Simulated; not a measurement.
# Li6O6Cu3, r2SCAN: a self-consistent calculation at fixed positions

Program: an electronic-structure code (development build), plane waves with its own PAW datasets. The cell is a slab in vacuum. It was generated, and needn't be a real material.

## Input

Lengths are in Å, energies in eV and positions fractional. Keys for the starting density, mixing and convergence are left out.

```yaml
crystal:
  lattice:
    - [2.795981, 0.0, 0.0]
    - [1.677431, -4.934854, 0.0]
    - [0.0, 0.0, 25.66976298]
  atoms:
    - { symbol: Li, position: [0.686779, 0.622642, 0.33112889] }
    - { symbol: Li, position: [0.56289, 0.874143, 0.46004458] }
    - { symbol: Li, position: [0.452455, 0.130214, 0.59350747] }
    - { symbol: Li, position: [0.196889, 0.63394, 0.3975908] }
    - { symbol: Li, position: [0.067481, 0.890957, 0.53815613] }
    - { symbol: Li, position: [0.941656, 0.133751, 0.66887112] }
    - { symbol: O, position: [0.581511, 0.874808, 0.38621231] }
    - { symbol: O, position: [0.445255, 0.119045, 0.51587023] }
    - { symbol: O, position: [0.345432, 0.376118, 0.65394424] }
    - { symbol: O, position: [0.309435, 0.381223, 0.34774335] }
    - { symbol: O, position: [0.204654, 0.61381, 0.4803936] }
    - { symbol: O, position: [0.065641, 0.868377, 0.61035909] }
    - { symbol: Cu, position: [0.927306, 0.12831, 0.36521011] }
    - { symbol: Cu, position: [0.806978, 0.370893, 0.49943626] }
    - { symbol: Cu, position: [0.725392, 0.629217, 0.62883921] }
kpoints:
  mp_grid: { grid: [7, 4, 1], shift: [0.0, 0.5, 0.0] }
magnetization:
  spin_polarized: false
scf:
  occupations: { method: methfessel_paxton, width: 0.0456 }
  lower_state_search: "off"
hamiltonian:
  pseudopotentials: { kind: paw }
  xc: r2scan
efield:
  axis: 3
  dipole_correction: true
  amplitude: 0.004
basis:
  ecutwfc: 500
```

## Result

- Free energy: -24540.7355 eV per cell, -1636.0490 eV per atom (its zero depends on the PAW datasets)
- Energy extrapolated to zero smearing: -24540.7351 eV per cell
- Valence electrons: 111
- k-points at the start of the run: 14
- Spin: not polarised

Electrons near each atom are the smooth valence density's integral over a sphere (radii in Å: Li 1.40, O 0.95, Cu 1.40). The spheres may overlap, only waves up to 11 Å⁻¹ are summed, and the values aren't ionic charges.

| Atom | Electrons |
|---|---|
| Li 1 | 3.86 |
| Li 2 | 4.05 |
| Li 3 | 3.88 |
| Li 4 | 4.49 |
| Li 5 | 4.26 |
| Li 6 | 3.72 |
| O 7 | 5.78 |
| O 8 | 5.77 |
| O 9 | 5.71 |
| O 10 | 5.75 |
| O 11 | 5.74 |
| O 12 | 5.78 |
| Cu 13 | 19.21 |
| Cu 14 | 19.39 |
| Cu 15 | 19.24 |

Long-wave Fourier components of the smooth valence density, as its integral over the cell times exp(-iG·r), in electrons:

| h k l | d, Å | Re | Im |
|---|---|---|---|
| 0 0 1 | 25.670 | -85.9 | -0.92 |
| 0 0 2 | 12.835 | 28.9 | 0.55 |
| 0 0 3 | 8.557 | 19.9 | 1.08 |
| 0 0 4 | 6.417 | -29.9 | -2.52 |
| 0 0 5 | 5.134 | 1.64 | 2.10 |
| 0 1 0 | 4.935 | -8.76 | -8.98 |
| 0 1 1 | 4.846 | -4.81 | -4.42 |
| 0 1 -1 | 4.846 | 19.5 | 19.0 |
| 0 1 2 | 4.606 | 11.3 | 10.7 |
| 0 1 -2 | 4.606 | -21.4 | -20.0 |
| 0 0 6 | 4.278 | 38.5 | 0.59 |
| 0 1 3 | 4.275 | -3.73 | -1.96 |
| 0 1 -3 | 4.275 | 14.7 | 13.8 |
| 0 1 4 | 3.912 | -15.5 | -19.4 |

This state isn't known to be the ground state.
